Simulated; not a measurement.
# I2Na2O4H8, a composed functional: a self-consistent calculation at fixed positions

Program: an electronic-structure code (development build), plane waves with its own PAW datasets. The cell is a known structure type with other elements put in, at an estimated volume, with no exact symmetry. It was generated, and needn't be a real material.

## Input

Lengths are in Å, energies in eV and positions fractional. Keys for the starting density, mixing and convergence are left out.

```yaml
crystal:
  lattice:
    - [5.95894659, 0.00373503, -0.00943693]
    - [-2.96239345, 6.41816259, 0.00452279]
    - [-1.05072849, -3.07837605, 6.30634895]
  atoms:
    - { symbol: I, position: [0.137772, 0.877636, 0.22266] }
    - { symbol: I, position: [0.859879, 0.121059, 0.774036] }
    - { symbol: Na, position: [0.823328, 0.635465, 0.478785] }
    - { symbol: Na, position: [0.17485, 0.356068, 0.516426] }
    - { symbol: O, position: [0.380281, 0.514141, 0.281401] }
    - { symbol: O, position: [0.616888, 0.484596, 0.71021] }
    - { symbol: O, position: [0.225049, 0.721636, 0.715042] }
    - { symbol: O, position: [0.791026, 0.285573, 0.296912] }
    - { symbol: H, position: [0.38748, 0.843509, 0.735466] }
    - { symbol: H, position: [0.618199, 0.15735, 0.272045] }
    - { symbol: H, position: [0.226108, 0.753964, 0.857975] }
    - { symbol: H, position: [0.791509, 0.259322, 0.146378] }
    - { symbol: H, position: [0.27093, 0.376095, 0.150082] }
    - { symbol: H, position: [0.721274, 0.619355, 0.84971] }
    - { symbol: H, position: [0.346379, 0.628092, 0.275962] }
    - { symbol: H, position: [0.65968, 0.366245, 0.716549] }
kpoints:
  mp_grid: { grid: [4, 3, 3], shift: [0.5, 0.0, 0.0] }
magnetization:
  spin_polarized: false
scf:
  occupations: { method: fermi_dirac }
  lower_state_search: "off"
hamiltonian:
  pseudopotentials: { kind: paw }
  xc:
    exchange: { pbe: { weight: 1.0, kappa: 0.961, mu: 0.1803 } }
    correlation: pbe
basis:
  ecutwfc: 420
```

## Result

- Free energy: -20314.3136 eV per cell, -1269.6446 eV per atom (its zero depends on the PAW datasets)
- Energy extrapolated to zero smearing: -20314.3136 eV per cell
- Valence electrons: 84
- k-points at the start of the run: 18
- Spin: not polarised

Electrons near each atom are the smooth valence density's integral over a sphere (radii in Å: I 1.40, Na 1.40, O 0.95, H 0.66). The spheres may overlap, only waves up to 11 Å⁻¹ are summed, and the values aren't ionic charges.

| Atom | Electrons |
|---|---|
| I 1 | 15.15 |
| I 2 | 15.15 |
| Na 3 | 8.33 |
| Na 4 | 8.33 |
| O 5 | 6.05 |
| O 6 | 5.98 |
| O 7 | 6.05 |
| O 8 | 5.95 |
| H 9 | 1.14 |
| H 10 | 1.00 |
| H 11 | 1.07 |
| H 12 | 0.92 |
| H 13 | 1.06 |
| H 14 | 1.00 |
| H 15 | 1.18 |
| H 16 | 1.01 |

Long-wave Fourier components of the smooth valence density, as its integral over the cell times exp(-iG·r), in electrons:

| h k l | d, Å | Re | Im |
|---|---|---|---|
| 0 0 1 | 6.305 | -15.4 | -0.15 |
| 0 1 0 | 5.769 | -4.03 | -0.21 |
| 0 1 -1 | 5.672 | 6.58 | 0.34 |
| 1 -1 0 | 5.391 | -1.30 | 0.28 |
| 1 0 0 | 5.096 | 17.4 | -0.02 |
| 1 0 -1 | 4.839 | 13.7 | 0.00 |
| 1 -1 1 | 4.211 | -22.5 | -0.29 |
| 1 -1 -1 | 3.992 | 11.9 | 0.29 |
| 0 1 1 | 3.550 | 20.9 | 1.43 |
| 0 1 -2 | 3.483 | -18.5 | -0.32 |
| 1 1 -1 | 3.476 | 12.3 | 0.20 |
| 1 0 1 | 3.438 | -15.6 | -1.42 |
| 1 -2 1 | 3.366 | -22.8 | -0.32 |
| 1 -2 0 | 3.326 | -34.3 | 0.59 |

This state isn't known to be the ground state.
